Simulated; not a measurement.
# Tl, r2SCAN: a self-consistent calculation at fixed positions

Program: an electronic-structure code (development build), plane waves with its own PAW datasets. The cell is a known structure type with other elements put in, then strained and with its atoms displaced. It was generated, and needn't be a real material.

## Input

Lengths are in Å, energies in eV and positions fractional. Keys for the starting density, mixing and convergence are left out.

```yaml
crystal:
  lattice:
    - [-2.006836, 2.008365, 1.658382]
    - [2.022972, -2.050274, 1.728881]
    - [2.017338, 2.060776, -1.709283]
  atoms:
    - { symbol: Tl, position: [0.983103, 0.022726, 0.99105] }
kpoints:
  mp_grid: { grid: [7, 7, 6], shift: [0.5, 0.0, 0.5] }
magnetization:
  spin_polarized: false
scf:
  occupations: { method: fermi_dirac }
  lower_state_search: "off"
hamiltonian:
  pseudopotentials: { kind: paw }
  xc: r2scan
basis:
  ecutwfc: 500
```

## Result

- Free energy: -11458.5498 eV per cell, -11458.5498 eV per atom (its zero depends on the PAW datasets)
- Energy extrapolated to zero smearing: -11458.5418 eV per cell
- Valence electrons: 13
- k-points at the start of the run: 147
- Spin: not polarised

Electrons near each atom are the smooth valence density's integral over a sphere (radii in Å: Tl 1.40). The spheres may overlap, only waves up to 11 Å⁻¹ are summed, and the values aren't ionic charges.

| Atom | Electrons |
|---|---|
| Tl 1 | 11.28 |

Long-wave Fourier components of the smooth valence density, as its integral over the cell times exp(-iG·r), in electrons:

| h k l | d, Å | Re | Im |
|---|---|---|---|
| 0 0 1 | 2.874 | 6.59 | 0.37 |
| 1 -1 0 | 2.859 | 6.35 | 1.61 |
| 0 1 -1 | 2.635 | 5.80 | -1.17 |
| 0 1 0 | 2.608 | 5.79 | -0.83 |
| 1 0 -1 | 2.583 | 5.75 | 0.29 |
| 1 0 0 | 2.571 | 5.69 | 0.61 |
| 1 -1 1 | 2.034 | 3.76 | 1.18 |
| 1 -1 -1 | 2.020 | 3.82 | 0.74 |
| 1 1 -1 | 1.693 | 2.65 | -0.25 |
| 1 -2 1 | 1.616 | 2.13 | 1.02 |
| 0 1 -2 | 1.616 | 2.29 | -0.60 |
| 1 -2 0 | 1.606 | 2.15 | 0.89 |
| 1 0 -2 | 1.600 | 2.30 | -0.01 |
| 0 1 1 | 1.597 | 2.28 | -0.20 |

This state isn't known to be the ground state.
